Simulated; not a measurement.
# TiS2La, a composed functional: a self-consistent calculation at fixed positions

Program: an electronic-structure code (development build), plane waves with its own PAW datasets. The cell is a known structure type with other elements put in, at an estimated volume. It was generated, and needn't be a real material.

## Input

Lengths are in Å, energies in eV and positions fractional. Keys for the starting density, mixing and convergence are left out.

```yaml
crystal:
  lattice:
    - [1.911761, 3.311266, 0.0]
    - [-1.911761, 3.311266, 0.0]
    - [0.0, 0.0, 6.840004]
  atoms:
    - { symbol: Ti, position: [0.0, 0.0, 0.0], spin: 1.0 }
    - { symbol: S, position: [0.33333, 0.33334, 0.238], spin: 0.0 }
    - { symbol: S, position: [0.66667, 0.66666, 0.762], spin: 0.0 }
    - { symbol: La, position: [0.0, 0.0, 0.5], spin: 0.0 }
kpoints:
  mp_grid: { grid: [5, 5, 3], shift: [0, 0, 0] }
magnetization:
  spin_polarized: true
scf:
  occupations: { method: fermi_dirac }
hamiltonian:
  pseudopotentials: { kind: paw }
  xc: { exchange: pbe, correlation: pbe, exx: { coeff: 0.161 } }
basis:
  ecutwfc: 420
```

## Result

- Free energy: -10562.7505 eV per cell, -2640.6876 eV per atom (its zero depends on the PAW datasets)
- Energy extrapolated to zero smearing: -10562.7384 eV per cell
- Valence electrons: 35
- k-points at the start of the run: 12
- Spin: collinear
- Total spin moment of the cell: about 1.3 μB

Electrons near each atom are the smooth valence density's integral over a sphere (radii in Å: Ti 1.40, S 1.32, La 1.40). The spheres may overlap, only waves up to 11 Å⁻¹ are summed, and the values aren't ionic charges. The spin moments are the program's own, from other spheres that don't overlap.

| Atom | Electrons | Spin moment, μB |
|---|---|---|
| Ti 1 | 10.57 | 1.36 |
| S 2 | 5.46 | -0.01 |
| S 3 | 5.46 | -0.01 |
| La 4 | 8.34 | -0.10 |

Long-wave Fourier components of the smooth valence density, as its integral over the cell times exp(-iG·r), in electrons:

| h k l | d, Å | Re | Im |
|---|---|---|---|
| 0 0 1 | 6.840 | 2.64 | 0.00 |
| 0 0 2 | 3.420 | 6.34 | 0.00 |
| 1 1 0 | 3.311 | 9.47 | 0.00 |
| 0 1 0 | 3.311 | 9.44 | 0.00 |
| 1 0 0 | 3.311 | 9.44 | 0.00 |
| 1 1 1 | 2.980 | 7.61 | 0.00 |
| 1 1 -1 | 2.980 | -1.41 | 0.00 |
| 0 1 1 | 2.980 | -1.48 | 0.00 |
| 0 1 -1 | 2.980 | 7.65 | 0.00 |
| 1 0 1 | 2.980 | -1.48 | 0.00 |
| 1 0 -1 | 2.980 | 7.65 | 0.00 |
| 0 1 2 | 2.379 | 9.50 | 0.00 |
| 0 1 -2 | 2.379 | 10.2 | 0.00 |
| 1 0 2 | 2.379 | 9.50 | 0.00 |

This state isn't known to be the ground state.
